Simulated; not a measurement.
# RbC8AuSe2, PBE with spin-orbit coupling: a self-consistent calculation at fixed positions

Program: an electronic-structure code (development build), plane waves with its own PAW datasets. The cell is a known structure type with other elements put in, at an estimated volume. It was generated, and needn't be a real material.

## Input

Lengths are in Å, energies in eV and positions fractional. Keys for the starting density, mixing and convergence are left out.

```yaml
crystal:
  lattice:
    - [0.0, 5.168999, 0.0]
    - [5.333957, -2.584499, 0.0]
    - [3.256617, 0.0, -6.546057]
  atoms:
    - { symbol: Rb, position: [0.5, 0.0, 0.5] }
    - { symbol: C, position: [0.6757, 0.3514, 0.074] }
    - { symbol: C, position: [0.3243, 0.6486, 0.926] }
    - { symbol: Au, position: [0.0, 0.0, 0.0] }
    - { symbol: C, position: [0.3695, 0.2332, 0.7903] }
    - { symbol: C, position: [0.1363, 0.7668, 0.2097] }
    - { symbol: C, position: [0.6305, 0.7668, 0.2097] }
    - { symbol: C, position: [0.8637, 0.2332, 0.7903] }
    - { symbol: Se, position: [0.6995, 0.399, 0.8421] }
    - { symbol: Se, position: [0.3005, 0.601, 0.1579] }
    - { symbol: C, position: [0.8538, 0.7076, 0.67] }
    - { symbol: C, position: [0.1462, 0.2924, 0.33] }
kpoints:
  mp_grid: { grid: [4, 4, 3], shift: [0.0, 0.5, 0.5] }
magnetization:
  noncollinear: true
  spin_orbit: true
scf:
  occupations: { method: fermi_dirac }
hamiltonian:
  pseudopotentials: { kind: paw_fr }
  xc: pbe
basis:
  ecutwfc: 420
```

## Result

- Free energy: -29355.4757 eV per cell, -2446.2896 eV per atom (its zero depends on the PAW datasets)
- Energy extrapolated to zero smearing: -29355.3528 eV per cell
- Valence electrons: 92
- k-points at the start of the run: 48 (the crystal's symmetry wasn't imposed)
- Spin: spinor wavefunctions, with every site's spin moment under 0.01 μB

Electrons near each atom are the smooth valence density's integral over a sphere (radii in Å: Rb 1.40, C 1.06, Au 1.40, Se 1.40). The spheres may overlap, only waves up to 11 Å⁻¹ are summed, and the values aren't ionic charges.

| Atom | Electrons |
|---|---|
| Rb 1 | 7.51 |
| C 2 | 3.83 |
| C 3 | 3.83 |
| Au 4 | 18.53 |
| C 5 | 3.90 |
| C 6 | 3.90 |
| C 7 | 3.90 |
| C 8 | 3.90 |
| Se 9 | 17.87 |
| Se 10 | 17.87 |
| C 11 | 3.92 |
| C 12 | 3.92 |

Long-wave Fourier components of the smooth valence density, as its integral over the cell times exp(-iG·r), in electrons:

| h k l | d, Å | Re | Im |
|---|---|---|---|
| 0 0 1 | 6.546 | 31.5 | 0.00 |
| 0 1 1 | 5.084 | 12.9 | 0.00 |
| 0 1 0 | 4.776 | -3.69 | 0.00 |
| 1 0 0 | 4.546 | 1.56 | 0.00 |
| 1 -1 0 | 4.546 | 1.56 | 0.00 |
| 1 0 1 | 4.171 | -10.4 | 0.00 |
| 1 -1 -1 | 4.171 | -10.4 | 0.00 |
| 0 1 2 | 3.531 | 42.3 | 0.00 |
| 1 0 -1 | 3.410 | 29.9 | 0.00 |
| 1 -1 1 | 3.410 | 29.9 | 0.00 |
| 0 0 2 | 3.273 | -0.47 | 0.00 |
| 0 1 -1 | 3.233 | -18.6 | 0.00 |
| 1 -1 -2 | 2.972 | -4.81 | 0.00 |
| 1 0 2 | 2.972 | -4.81 | 0.00 |

This state isn't known to be the ground state.
